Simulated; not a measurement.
# K2EuH4, PBE +U: a self-consistent calculation at fixed positions

Program: an electronic-structure code (development build), plane waves with its own PAW datasets. The cell is a known structure type with other elements put in, then strained and with its atoms displaced. It was generated, and needn't be a real material.

## Input

Lengths are in Å, energies in eV and positions fractional. Keys for the starting density, mixing and convergence are left out.

```yaml
crystal:
  lattice:
    - [-0.072506, 4.566817, -0.031895]
    - [4.529602, -0.072506, 0.024714]
    - [2.187798, 2.299747, -7.279009]
  atoms:
    - { symbol: K, position: [0.413409, 0.388804, 0.293451] }
    - { symbol: K, position: [0.621229, 0.59151, 0.698925] }
    - { symbol: Eu, position: [0.996048, 0.997756, 0.975684] }
    - { symbol: H, position: [0.100638, 0.125975, 0.708463] }
    - { symbol: H, position: [0.823234, 0.90376, 0.30515] }
    - { symbol: H, position: [0.025422, 0.542285, 0.027573] }
    - { symbol: H, position: [0.46204, 0.014231, 0.000978] }
kpoints:
  mp_grid: { grid: [4, 4, 3], shift: [0.0, 0.5, 0.0] }
magnetization:
  spin_polarized: true
scf:
  occupations: { method: fermi_dirac }
hamiltonian:
  pseudopotentials: { kind: paw }
  xc: pbe
  hubbard:
    projectors: all-electron-ortho-atomic
    sites: [{ species: Eu, l: f, u_eff: 7.49 }]
basis:
  ecutwfc: 420
```

## Result

- Free energy: -11906.1104 eV per cell, -1700.8729 eV per atom (its zero depends on the PAW datasets)
- Energy extrapolated to zero smearing: -11906.1104 eV per cell
- Valence electrons: 39
- k-points at the start of the run: 24
- Spin: collinear
- Total spin moment of the cell: about 7.0 μB

Electrons near each atom are the smooth valence density's integral over a sphere (radii in Å: K 1.40, Eu 1.40, H 0.66). The spheres may overlap, only waves up to 11 Å⁻¹ are summed, and the values aren't ionic charges. The spin moments are the program's own, from other spheres that don't overlap.

| Atom | Electrons | Spin moment, μB |
|---|---|---|
| K 1 | 7.81 | 0.00 |
| K 2 | 7.81 | 0.00 |
| Eu 3 | 15.00 | 6.34 |
| H 4 | 0.67 | 0.01 |
| H 5 | 0.60 | 0.00 |
| H 6 | 0.67 | -0.01 |
| H 7 | 0.66 | -0.01 |

Eigenvalues of the Hubbard occupation matrices (spin up; spin down):

- Eu 3 4f: 0.98 0.99 0.99 0.99 0.99 0.99 1.00; 0.00 0.00 0.00 0.00 0.00 0.00 0.00

Long-wave Fourier components of the smooth valence density, as its integral over the cell times exp(-iG·r), in electrons:

| h k l | d, Å | Re | Im |
|---|---|---|---|
| 0 0 1 | 7.275 | 11.8 | 1.93 |
| 1 0 1 | 4.373 | 8.94 | 2.26 |
| 1 0 0 | 4.338 | 3.62 | 1.34 |
| 0 1 0 | 4.336 | 3.78 | -0.50 |
| 0 1 1 | 4.310 | 8.91 | 1.92 |
| 0 0 2 | 3.637 | 1.44 | 2.77 |
| 1 0 2 | 3.347 | 19.3 | 1.86 |
| 0 1 -1 | 3.327 | 17.8 | -1.11 |
| 1 0 -1 | 3.301 | 17.7 | -3.22 |
| 0 1 2 | 3.292 | 19.3 | 5.27 |
| 1 -1 0 | 3.267 | 21.2 | -1.47 |
| 1 1 1 | 3.165 | 19.0 | 2.34 |
| 1 -1 1 | 3.000 | 5.01 | 1.79 |
| 1 -1 -1 | 2.961 | 4.28 | -1.55 |

This state isn't known to be the ground state.
